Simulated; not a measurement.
# Cr2Mo, ωPBEh: a self-consistent calculation at fixed positions

Program: an electronic-structure code (development build), plane waves with its own PAW datasets. The cell is a known structure type with other elements put in, at an estimated volume. It was generated, and needn't be a real material.

## Input

Lengths are in Å, energies in eV and positions fractional. Keys for the starting density, mixing and convergence are left out.

```yaml
crystal:
  lattice:
    - [0.0, 2.573538, 2.573538]
    - [2.573538, 0.0, 2.573538]
    - [2.573538, 2.573538, 0.0]
  atoms:
    - { symbol: Cr, position: [0.25, 0.25, 0.25] }
    - { symbol: Cr, position: [0.75, 0.75, 0.75] }
    - { symbol: Mo, position: [0.0, 0.0, 0.0] }
kpoints:
  mp_grid: { grid: [4, 4, 4], shift: [0, 0, 0] }
magnetization:
  spin_polarized: false
scf:
  occupations: { method: fermi_dirac }
hamiltonian:
  pseudopotentials: { kind: paw }
  xc: wpbeh
basis:
  ecutwfc: 420
```

## Result

The hybrid ran on the mesh above. Its free energy and density were then corrected to a 6×6×6 mesh, by adding the change that a PBE run showed between the two meshes.

- Free energy: -11702.0944 eV per cell, -3900.6981 eV per atom (its zero depends on the PAW datasets)
- Valence electrons: 42
- k-points at the start of the run: 8
- Spin: not polarised

Electrons near each atom are the smooth valence density's integral over a sphere (radii in Å: Cr 1.40, Mo 1.40). The spheres may overlap, only waves up to 11 Å⁻¹ are summed, and the values aren't ionic charges.

| Atom | Electrons |
|---|---|
| Cr 1 | 14.96 |
| Cr 2 | 14.96 |
| Mo 3 | 14.39 |

Long-wave Fourier components of the smooth valence density, as its integral over the cell times exp(-iG·r), in electrons:

| h k l | d, Å | Re | Im |
|---|---|---|---|
| 0 0 1 | 2.972 | 7.70 | 0.00 |
| 0 1 0 | 2.972 | 7.70 | 0.00 |
| 1 0 0 | 2.972 | 7.70 | 0.00 |
| 1 1 1 | 2.972 | 7.70 | 0.00 |
| 0 1 1 | 2.574 | -10.3 | 0.00 |
| 1 0 1 | 2.574 | -10.3 | 0.00 |
| 1 1 0 | 2.574 | -10.3 | 0.00 |
| 0 1 -1 | 1.820 | 15.4 | 0.00 |
| 1 0 -1 | 1.820 | 15.4 | 0.00 |
| 1 1 2 | 1.820 | 15.4 | 0.00 |
| 1 2 1 | 1.820 | 15.4 | 0.00 |
| 1 -1 0 | 1.820 | 15.4 | 0.00 |
| 2 1 1 | 1.820 | 15.4 | 0.00 |
| 1 1 -1 | 1.552 | 2.32 | 0.00 |

This state isn't known to be the ground state.
